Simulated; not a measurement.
# RhSe2, LDA with spin-orbit coupling: a self-consistent calculation at fixed positions

Program: an electronic-structure code (development build), plane waves with its own PAW datasets. The cell is a known structure type with other elements put in, at an estimated volume. It was generated, and needn't be a real material.

## Input

Lengths are in Å, energies in eV and positions fractional. Keys for the starting density, mixing and convergence are left out.

```yaml
crystal:
  lattice:
    - [3.626049, 0.0, 0.0]
    - [-1.813025, 3.140251, 0.0]
    - [0.0, 0.0, 5.004318]
  atoms:
    - { symbol: Rh, position: [0.0, 0.0, 0.0] }
    - { symbol: Se, position: [0.33333, 0.66667, 0.25] }
    - { symbol: Se, position: [0.66667, 0.33333, 0.75] }
kpoints:
  mp_grid: { grid: [6, 6, 4], shift: [0.0, 0.0, 0.0] }
magnetization:
  noncollinear: true
  spin_orbit: true
scf:
  occupations: { method: fermi_dirac, width: 0.012 }
hamiltonian:
  pseudopotentials: { kind: paw_fr }
  xc: lda
basis:
  ecutwfc: 420
```

## Result

- Free energy: -17048.4468 eV per cell, -5682.8156 eV per atom (its zero depends on the PAW datasets)
- Energy extrapolated to zero smearing: -17048.4451 eV per cell
- Valence electrons: 49
- k-points at the start of the run: 24
- Spin: spinor wavefunctions, with every site's spin moment under 0.01 μB

Electrons near each atom are the smooth valence density's integral over a sphere (radii in Å: Rh 1.40, Se 1.40). The spheres may overlap, only waves up to 11 Å⁻¹ are summed, and the values aren't ionic charges.

| Atom | Electrons |
|---|---|
| Rh 1 | 16.64 |
| Se 2 | 15.13 |
| Se 3 | 15.13 |

Long-wave Fourier components of the smooth valence density, as the integral over the cell of the density times exp(-iG·r), in electrons:

| h k l | d, Å | Re | Im |
|---|---|---|---|
| 0 0 1 | 5.004 | 14.2 | 0.00 |
| 0 1 0 | 3.140 | -0.04 | 0.00 |
| 1 -1 0 | 3.140 | -0.04 | 0.00 |
| 1 0 0 | 3.140 | -0.04 | 0.00 |
| 0 1 1 | 2.660 | 26.8 | 0.00 |
| 0 1 -1 | 2.660 | -7.73 | 0.00 |
| 1 -1 1 | 2.660 | 26.8 | 0.00 |
| 1 -1 -1 | 2.660 | -7.73 | 0.00 |
| 1 0 1 | 2.660 | -7.73 | 0.00 |
| 1 0 -1 | 2.660 | 26.8 | 0.00 |
| 0 0 2 | 2.502 | -10.1 | 0.00 |
| 0 1 2 | 1.957 | 14.0 | 0.00 |
| 0 1 -2 | 1.957 | 14.0 | 0.00 |
| 1 0 2 | 1.957 | 14.0 | 0.00 |

This state isn't known to be the ground state.
